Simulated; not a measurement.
# Co4Lu2Ge4, r2SCAN: a self-consistent calculation at fixed positions

Program: an electronic-structure code (development build), plane waves with its own PAW datasets. The cell is a slab in vacuum. It was generated, and needn't be a real material.

## Input

Lengths are in Å, energies in eV and positions fractional. Keys for the starting density, mixing and convergence are left out.

```yaml
crystal:
  lattice:
    - [3.984199, 0.0, 0.0]
    - [1.920172, 5.275037, 0.0]
    - [0.0, 0.0, 23.21707485]
  atoms:
    - { symbol: Co, position: [0.155314, 0.599116, 0.37867297] }
    - { symbol: Co, position: [0.080758, 0.815446, 0.53369733] }
    - { symbol: Co, position: [0.583104, 0.702219, 0.4592497] }
    - { symbol: Co, position: [0.505523, 0.97386, 0.61047515] }
    - { symbol: Lu, position: [0.965975, 0.141965, 0.4121655] }
    - { symbol: Lu, position: [0.810331, 0.404778, 0.56347417] }
    - { symbol: Ge, position: [0.255643, 0.530927, 0.47715715] }
    - { symbol: Ge, position: [0.180295, 0.746257, 0.63389014] }
    - { symbol: Ge, position: [0.642116, 0.775932, 0.36610986] }
    - { symbol: Ge, position: [0.48889, 0.996396, 0.51068609] }
kpoints:
  mp_grid: { grid: [5, 4, 1], shift: [0.0, 0.0, 0.0] }
magnetization:
  spin_polarized: false
scf:
  occupations: { method: gaussian, width: 0.216 }
  lower_state_search: "off"
hamiltonian:
  pseudopotentials: { kind: paw }
  xc: r2scan
efield:
  axis: 3
  dipole_correction: true
basis:
  ecutwfc: 500
```

## Result

- Free energy: -67220.9383 eV per cell, -6722.0938 eV per atom (its zero depends on the PAW datasets)
- Energy extrapolated to zero smearing: -67220.8137 eV per cell
- Valence electrons: 174
- k-points at the start of the run: 11
- Spin: not polarised

Electrons near each atom are the smooth valence density's integral over a sphere (radii in Å: Co 1.39, Lu 1.40, Ge 1.40). The spheres may overlap, only waves up to 11 Å⁻¹ are summed, and the values aren't ionic charges.

| Atom | Electrons |
|---|---|
| Co 1 | 17.07 |
| Co 2 | 17.47 |
| Co 3 | 18.00 |
| Co 4 | 16.65 |
| Lu 5 | 22.72 |
| Lu 6 | 22.79 |
| Ge 7 | 14.32 |
| Ge 8 | 13.03 |
| Ge 9 | 13.59 |
| Ge 10 | 13.87 |

Long-wave Fourier components of the smooth valence density, as its integral over the cell times exp(-iG·r), in electrons:

| h k l | d, Å | Re | Im |
|---|---|---|---|
| 0 0 1 | 23.217 | -148 | -6.01 |
| 0 0 2 | 11.608 | 84.6 | 7.88 |
| 0 0 3 | 7.739 | -16.1 | -4.11 |
| 0 0 4 | 5.804 | -26.9 | -3.34 |
| 0 1 0 | 5.275 | 1.86 | 38.2 |
| 0 1 1 | 5.144 | 0.74 | -22.0 |
| 0 1 -1 | 5.144 | -2.24 | -37.0 |
| 0 1 2 | 4.803 | -4.15 | 0.31 |
| 0 1 -2 | 4.803 | 0.02 | 20.0 |
| 0 0 5 | 4.643 | 33.4 | 10.5 |
| 0 1 3 | 4.359 | 6.99 | 10.6 |
| 0 1 -3 | 4.359 | 3.40 | -0.27 |
| 0 1 4 | 3.904 | -8.53 | -2.08 |
| 0 1 -4 | 3.904 | -5.24 | -7.71 |

This state isn't known to be the ground state.
